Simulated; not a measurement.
# Sr, PBE: a self-consistent calculation at fixed positions

Program: an electronic-structure code (development build), plane waves with its own PAW datasets. The cell matches entry 9008484 of the Crystallography Open Database, at 1.038 times its volume per atom.

## Input

Lengths are in Å, energies in eV and positions fractional. Keys for the starting density, mixing and convergence are left out.

```yaml
crystal:
  lattice:
    - [0.0, 3.08055405, 3.08055405]
    - [3.08055405, 0.0, 3.08055405]
    - [3.08055405, 3.08055405, 0.0]
  atoms:
    - { symbol: Sr, position: [0.0, 0.0, 0.0] }
kpoints:
  mp_grid: { grid: [5, 5, 5], shift: [0.0, 0.0, 0.0] }
magnetization:
  spin_polarized: false
scf:
  occupations: { method: fermi_dirac }
  lower_state_search: "off"
hamiltonian:
  pseudopotentials: { kind: paw }
  xc: pbe
basis:
  ecutwfc: 420
```

## Result

- Free energy: -3544.2375 eV per cell, -3544.2375 eV per atom (its zero depends on the PAW datasets)
- Energy extrapolated to zero smearing: -3544.2201 eV per cell
- Valence electrons: 10
- k-points at the start of the run: 10
- Spin: not polarised

Electrons near each atom are the smooth valence density's integral over a sphere (radii in Å: Sr 1.40). The spheres may overlap, only waves up to 11 Å⁻¹ are summed, and the values aren't ionic charges.

| Atom | Electrons |
|---|---|
| Sr 1 | 7.94 |

Long-wave Fourier components of the smooth valence density, as its integral over the cell times exp(-iG·r), in electrons:

| h k l | d, Å | Re | Im |
|---|---|---|---|
| 0 0 1 | 3.557 | 5.40 | 0.00 |
| 0 1 0 | 3.557 | 5.40 | 0.00 |
| 1 0 0 | 3.557 | 5.40 | 0.00 |
| 1 1 1 | 3.557 | 5.40 | 0.00 |
| 0 1 1 | 3.081 | 4.76 | 0.00 |
| 1 0 1 | 3.081 | 4.76 | 0.00 |
| 1 1 0 | 3.081 | 4.76 | 0.00 |
| 0 1 -1 | 2.178 | 2.86 | 0.00 |
| 1 0 -1 | 2.178 | 2.86 | 0.00 |
| 1 1 2 | 2.178 | 2.86 | 0.00 |
| 1 -1 0 | 2.178 | 2.86 | 0.00 |
| 1 2 1 | 2.178 | 2.86 | 0.00 |
| 2 1 1 | 2.178 | 2.86 | 0.00 |
| 0 1 2 | 1.858 | 1.92 | 0.00 |

This state isn't known to be the ground state.
